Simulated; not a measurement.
# Cu2F4, HSE06: a self-consistent calculation at fixed positions

Program: an electronic-structure code (development build), plane waves with its own PAW datasets. The cell is strained, with displaced atoms. It was generated, and needn't be a real material.

## Input

Lengths are in Å, energies in eV and positions fractional. Keys for the starting density, mixing and convergence are left out.

```yaml
crystal:
  lattice:
    - [3.194244, 0.078224, 0.059688]
    - [0.10801, 4.627374, 0.01944]
    - [0.602683, 0.032264, 4.503578]
  atoms:
    - { symbol: Cu, position: [0.963815, 0.998276, 0.010427] }
    - { symbol: Cu, position: [0.470535, 0.498786, 0.511777] }
    - { symbol: F, position: [0.974067, 0.294828, 0.298549] }
    - { symbol: F, position: [0.511637, 0.793625, 0.222702] }
    - { symbol: F, position: [0.034839, 0.698865, 0.70419] }
    - { symbol: F, position: [0.479892, 0.206151, 0.796297] }
kpoints:
  mp_grid: { grid: [4, 3, 3], shift: [0, 0, 0] }
magnetization:
  spin_polarized: false
scf:
  occupations: { method: fermi_dirac }
hamiltonian:
  pseudopotentials: { kind: paw }
  xc: hse06
basis:
  ecutwfc: 420
```

## Result

The hybrid ran on the mesh above. Its free energy and density were then corrected to a 6×4×4 mesh, by adding the change that a PBE run showed between the two meshes.

- Free energy: -16477.8685 eV per cell, -2746.3114 eV per atom (its zero depends on the PAW datasets)
- Valence electrons: 66
- k-points at the start of the run: 19
- Spin: not polarised

Electrons near each atom are the smooth valence density's integral over a sphere (radii in Å: Cu 1.40, F 0.96). The spheres may overlap, only waves up to 11 Å⁻¹ are summed, and the values aren't ionic charges.

| Atom | Electrons |
|---|---|
| Cu 1 | 18.81 |
| Cu 2 | 19.38 |
| F 3 | 6.75 |
| F 4 | 6.75 |
| F 5 | 6.78 |
| F 6 | 6.76 |

Long-wave Fourier components of the smooth valence density, as its integral over the cell times exp(-iG·r), in electrons:

| h k l | d, Å | Re | Im |
|---|---|---|---|
| 0 1 0 | 4.623 | -0.27 | -0.05 |
| 0 0 1 | 4.491 | -0.74 | -0.02 |
| 0 1 1 | 3.233 | 31.6 | -2.57 |
| 0 1 -1 | 3.210 | 30.9 | 2.06 |
| 1 0 0 | 3.156 | -0.20 | 0.02 |
| 1 0 1 | 2.787 | 25.2 | 3.86 |
| 1 1 0 | 2.664 | 21.8 | 5.75 |
| 1 -1 0 | 2.552 | 19.8 | 5.42 |
| 1 1 1 | 2.436 | -18.3 | 1.19 |
| 1 0 -1 | 2.416 | 17.5 | 6.93 |
| 1 -1 1 | 2.341 | 17.6 | -0.22 |
| 0 2 0 | 2.312 | 9.91 | 0.15 |
| 0 0 2 | 2.246 | 9.25 | -2.39 |
| 1 1 -1 | 2.170 | 15.6 | 1.07 |

This state isn't known to be the ground state.
